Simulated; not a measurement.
# Nb6Pb2, RPBE: a self-consistent calculation at fixed positions

Program: an electronic-structure code (development build), plane waves with its own PAW datasets. The cell matches entry 1523834 of the Crystallography Open Database, at 1.010 times its volume per atom.

## Input

Lengths are in Å, energies in eV and positions fractional. Keys for the starting density, mixing and convergence are left out.

```yaml
crystal:
  lattice:
    - [5.28796227, 0.0, 0.0]
    - [0.0, 5.28796227, 0.0]
    - [0.0, 0.0, 5.28796227]
  atoms:
    - { symbol: Nb, position: [0.25, 0.0, 0.5] }
    - { symbol: Nb, position: [0.5, 0.75, 0.0] }
    - { symbol: Nb, position: [0.75, 0.0, 0.5] }
    - { symbol: Nb, position: [0.5, 0.25, 0.0] }
    - { symbol: Nb, position: [0.0, 0.5, 0.75] }
    - { symbol: Nb, position: [0.0, 0.5, 0.25] }
    - { symbol: Pb, position: [0.0, 0.0, 0.0] }
    - { symbol: Pb, position: [0.5, 0.5, 0.5] }
kpoints:
  mp_grid: { grid: [4, 4, 4], shift: [0.0, 0.0, 0.0] }
magnetization:
  spin_polarized: false
scf:
  occupations: { method: fermi_dirac }
  lower_state_search: "off"
hamiltonian:
  pseudopotentials: { kind: paw }
  xc: rpbe
basis:
  ecutwfc: 420
```

## Result

- Free energy: -51197.2145 eV per cell, -6399.6518 eV per atom (its zero depends on the PAW datasets)
- Energy extrapolated to zero smearing: -51197.0681 eV per cell
- Valence electrons: 106
- k-points at the start of the run: 10
- Spin: not polarised

Electrons near each atom are the smooth valence density's integral over a sphere (radii in Å: Nb 1.40, Pb 1.40). The spheres may overlap, only waves up to 11 Å⁻¹ are summed, and the values aren't ionic charges.

| Atom | Electrons |
|---|---|
| Nb 1 | 11.47 |
| Nb 2 | 11.47 |
| Nb 3 | 11.47 |
| Nb 4 | 11.47 |
| Nb 5 | 11.47 |
| Nb 6 | 11.47 |
| Pb 7 | 12.46 |
| Pb 8 | 12.46 |

Long-wave Fourier components of the smooth valence density, as its integral over the cell times exp(-iG·r), in electrons:

| h k l | d, Å | Re | Im |
|---|---|---|---|
| 0 1 1 | 3.739 | 1.42 | 0.00 |
| 0 1 -1 | 3.739 | 1.42 | 0.00 |
| 1 0 1 | 3.739 | 1.42 | 0.00 |
| 1 0 -1 | 3.739 | 1.42 | 0.00 |
| 1 1 0 | 3.739 | 1.42 | 0.00 |
| 1 -1 0 | 3.739 | 1.42 | 0.00 |
| 0 0 2 | 2.644 | 24.6 | 0.00 |
| 0 2 0 | 2.644 | 24.6 | 0.00 |
| 2 0 0 | 2.644 | 24.6 | 0.00 |
| 0 1 2 | 2.365 | 19.6 | 0.00 |
| 0 1 -2 | 2.365 | 19.6 | 0.00 |
| 0 2 1 | 2.365 | -19.6 | 0.00 |
| 0 2 -1 | 2.365 | -19.6 | 0.00 |
| 1 0 2 | 2.365 | -19.6 | 0.00 |

This state isn't known to be the ground state.
